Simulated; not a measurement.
# Rb, PBE: a self-consistent calculation at fixed positions

Program: an electronic-structure code (development build), plane waves with its own PAW datasets. The system is an isolated atom, molecule or cluster in a periodic box.

## Input

Lengths are in Å, energies in eV and positions fractional. Keys for the starting density, mixing and convergence are left out.

```yaml
crystal:
  lattice:
    - [9.31582, 0.0, 0.0]
    - [0.0, 8.788732, 0.0]
    - [0.0, 0.0, 7.302137]
  atoms:
    - { symbol: Rb, position: [0.693104, 0.223035, 0.161015] }
kpoints:
  mp_grid: { grid: [1, 1, 1], shift: [0.0, 0.0, 0.0] }
magnetization:
  spin_polarized: false
scf:
  occupations: { method: fermi_dirac }
  lower_state_search: "off"
hamiltonian:
  pseudopotentials: { kind: paw }
  xc: pbe
basis:
  ecutwfc: 420
```

## Result

- Free energy: -3266.9387 eV per cell, -3266.9387 eV per atom (its zero depends on the PAW datasets)
- Energy extrapolated to zero smearing: -3266.8694 eV per cell
- Valence electrons: 9
- k-points at the start of the run: 1
- Spin: not polarised

Electrons near each atom are the smooth valence density's integral over a sphere (radii in Å: Rb 1.40). The spheres may overlap, only waves up to 11 Å⁻¹ are summed, and the values aren't ionic charges.

| Atom | Electrons |
|---|---|
| Rb 1 | 7.41 |

Long-wave Fourier components of the smooth valence density, as its integral over the cell times exp(-iG·r), in electrons:

| h k l | d, Å | Re | Im |
|---|---|---|---|
| 1 0 0 | 9.316 | -2.78 | 7.44 |
| 0 1 0 | 8.789 | 1.32 | -7.70 |
| 0 0 1 | 7.302 | 3.89 | -6.22 |
| 1 1 0 | 6.393 | 6.16 | 3.58 |
| 1 -1 0 | 6.393 | -7.00 | -1.33 |
| 1 0 1 | 5.747 | 4.12 | 5.37 |
| 1 0 -1 | 5.747 | -6.63 | 1.36 |
| 0 1 1 | 5.617 | -5.00 | -4.46 |
| 0 1 -1 | 5.617 | 6.20 | -2.55 |
| 1 1 1 | 4.810 | 5.51 | -2.90 |
| 1 1 -1 | 4.810 | 0.20 | 6.23 |
| 1 -1 1 | 4.810 | -4.24 | 4.57 |
| 1 -1 -1 | 4.810 | -2.26 | -5.81 |
| 2 0 0 | 4.658 | -4.67 | -4.05 |

This state isn't known to be the ground state.
